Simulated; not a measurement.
# La2Fe2O6, a composed functional: a self-consistent calculation at fixed positions

Program: an electronic-structure code (development build), plane waves with its own PAW datasets. The cell is a slab in vacuum. It was generated, and needn't be a real material.

## Input

Lengths are in Å, energies in eV and positions fractional. Keys for the starting density, mixing and convergence are left out.

```yaml
crystal:
  lattice:
    - [5.787185, 0.0, 0.0]
    - [-2.855886, -4.958652, 0.0]
    - [0.0, 0.0, 20.97076444]
  atoms:
    - { symbol: La, position: [0.650096, 0.373168, 0.45971047] }
    - { symbol: La, position: [0.973064, 0.05739, 0.58644899] }
    - { symbol: Fe, position: [0.965421, 0.056585, 0.40532619], spin: -4.0 }
    - { symbol: Fe, position: [0.326911, 0.70705, 0.52054766], spin: 4.0 }
    - { symbol: O, position: [0.176246, 0.380991, 0.45572592] }
    - { symbol: O, position: [0.663686, 0.889298, 0.48717889] }
    - { symbol: O, position: [0.395515, 0.439346, 0.57500677] }
    - { symbol: O, position: [0.460929, 0.002679, 0.59467381] }
    - { symbol: O, position: [0.920881, 0.51364, 0.55712068] }
    - { symbol: O, position: [0.168592, 0.904191, 0.46015859] }
kpoints:
  mp_grid: { grid: [4, 4, 1], shift: [0.5, 0.0, 0.0] }
magnetization:
  spin_polarized: true
scf:
  occupations: { method: cold, width: 0.1989 }
hamiltonian:
  pseudopotentials: { kind: paw }
  xc: { exchange: r2scan, correlation: pbe }
efield:
  axis: 3
  dipole_correction: true
  amplitude: -0.088
basis:
  ecutwfc: 500
```

## Result

- Free energy: -24910.5714 eV per cell, -2491.0571 eV per atom (its zero depends on the PAW datasets)
- Energy extrapolated to zero smearing: -24910.5714 eV per cell
- Valence electrons: 90
- k-points at the start of the run: 8
- Spin: collinear
- Total spin moment of the cell: about -2.0 μB

Electrons near each atom are the smooth valence density's integral over a sphere (radii in Å: La 1.40, Fe 1.40, O 0.95). The spheres may overlap, only waves up to 11 Å⁻¹ are summed, and the values aren't ionic charges. The spin moments are the program's own, from other spheres that don't overlap.

| Atom | Electrons | Spin moment, μB |
|---|---|---|
| La 1 | 7.97 | -0.01 |
| La 2 | 7.99 | 0.01 |
| Fe 3 | 15.04 | -3.59 |
| Fe 4 | 15.56 | 3.54 |
| O 5 | 5.62 | -0.24 |
| O 6 | 5.68 | -0.01 |
| O 7 | 5.57 | 0.01 |
| O 8 | 5.41 | -0.60 |
| O 9 | 5.56 | -0.05 |
| O 10 | 5.57 | -0.19 |

Long-wave Fourier components of the smooth valence density, as its integral over the cell times exp(-iG·r), in electrons:

| h k l | d, Å | Re | Im |
|---|---|---|---|
| 0 0 1 | 20.971 | -81.8 | 0.60 |
| 0 0 2 | 10.485 | 60.2 | -1.00 |
| 0 0 3 | 6.990 | -32.6 | 0.99 |
| 0 0 4 | 5.243 | 7.50 | -0.51 |
| 1 0 0 | 5.015 | 7.22 | -9.47 |
| 1 -1 0 | 4.982 | 3.56 | 15.7 |
| 0 1 0 | 4.959 | 10.3 | 2.17 |
| 1 0 1 | 4.877 | -1.87 | 1.15 |
| 1 0 -1 | 4.877 | -8.21 | 17.8 |
| 1 -1 1 | 4.847 | -0.09 | -21.1 |
| 1 -1 -1 | 4.847 | -2.78 | -7.24 |
| 0 1 1 | 4.826 | -10.6 | -8.48 |
| 0 1 -1 | 4.826 | -3.91 | 1.18 |
| 1 0 2 | 4.524 | -5.85 | 4.29 |

This state isn't known to be the ground state.
